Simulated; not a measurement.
# Sn2Cd2S8Li4, a composed functional: a self-consistent calculation at fixed positions

Program: an electronic-structure code (development build), plane waves with its own PAW datasets. The cell is strained, with displaced atoms. It was generated, and needn't be a real material.

## Input

Lengths are in Å, energies in eV and positions fractional. Keys for the starting density, mixing and convergence are left out.

```yaml
crystal:
  lattice:
    - [7.995091, 0.013493, 0.142888]
    - [0.011819, 6.687132, 0.009375]
    - [0.116541, 0.00873, 6.606118]
  atoms:
    - { symbol: Sn, position: [0.500726, 0.185968, 0.804148] }
    - { symbol: Sn, position: [0.991715, 0.827588, 0.315839] }
    - { symbol: Cd, position: [0.494474, 0.837821, 0.300152] }
    - { symbol: Cd, position: [0.005215, 0.158606, 0.803641] }
    - { symbol: S, position: [0.499574, 0.185232, 0.169771] }
    - { symbol: S, position: [0.98769, 0.816373, 0.667731] }
    - { symbol: S, position: [0.502568, 0.839557, 0.698012] }
    - { symbol: S, position: [0.995601, 0.148565, 0.199887] }
    - { symbol: S, position: [0.270037, 0.339745, 0.680598] }
    - { symbol: S, position: [0.239207, 0.660819, 0.182673] }
    - { symbol: S, position: [0.735654, 0.337081, 0.679953] }
    - { symbol: S, position: [0.763801, 0.662661, 0.180088] }
    - { symbol: Li, position: [0.247688, 0.340873, 0.29852] }
    - { symbol: Li, position: [0.258887, 0.656466, 0.798016] }
    - { symbol: Li, position: [0.753043, 0.33203, 0.300192] }
    - { symbol: Li, position: [0.74595, 0.678066, 0.799157] }
kpoints:
  mp_grid: { grid: [3, 3, 3], shift: [0.5, 0.5, 0.0] }
magnetization:
  spin_polarized: false
scf:
  occupations: { method: fermi_dirac }
  lower_state_search: "off"
hamiltonian:
  pseudopotentials: { kind: paw }
  xc: { exchange: r2scan, correlation: pbe }
basis:
  ecutwfc: 500
```

## Result

- Free energy: -36696.5684 eV per cell, -2293.5355 eV per atom (its zero depends on the PAW datasets)
- Energy extrapolated to zero smearing: -36696.5684 eV per cell
- Valence electrons: 128
- k-points at the start of the run: 14
- Spin: not polarised

Electrons near each atom are the smooth valence density's integral over a sphere (radii in Å: Sn 1.40, Cd 1.40, S 1.32, Li 1.40). The spheres may overlap, only waves up to 11 Å⁻¹ are summed, and the values aren't ionic charges.

| Atom | Electrons |
|---|---|
| Sn 1 | 12.48 |
| Sn 2 | 12.49 |
| Cd 3 | 18.71 |
| Cd 4 | 18.68 |
| S 5 | 5.45 |
| S 6 | 5.50 |
| S 7 | 5.42 |
| S 8 | 5.50 |
| S 9 | 5.51 |
| S 10 | 5.45 |
| S 11 | 5.50 |
| S 12 | 5.46 |
| Li 13 | 2.91 |
| Li 14 | 2.90 |
| Li 15 | 2.91 |
| Li 16 | 2.99 |

Long-wave Fourier components of the smooth valence density, as the integral over the cell of the density times exp(-iG·r), in electrons:

| h k l | d, Å | Re | Im |
|---|---|---|---|
| 1 0 0 | 7.991 | -0.54 | 0.13 |
| 0 1 0 | 6.687 | 23.7 | 0.08 |
| 0 0 1 | 6.603 | -0.64 | 0.08 |
| 1 0 1 | 5.181 | 1.93 | 8.79 |
| 1 1 0 | 5.137 | 0.91 | -6.37 |
| 1 -1 0 | 5.120 | 2.46 | 7.23 |
| 1 0 -1 | 5.004 | 1.76 | -9.53 |
| 0 1 1 | 4.705 | 36.3 | -14.2 |
| 0 1 -1 | 4.692 | -36.7 | -13.1 |
| 1 1 1 | 4.104 | 0.85 | 5.58 |
| 1 -1 1 | 4.087 | 2.56 | 8.89 |
| 1 1 -1 | 4.006 | 2.40 | -7.26 |
| 1 -1 -1 | 4.006 | 1.09 | -7.65 |
| 2 0 0 | 3.996 | 42.1 | 2.28 |

This state isn't known to be the ground state.
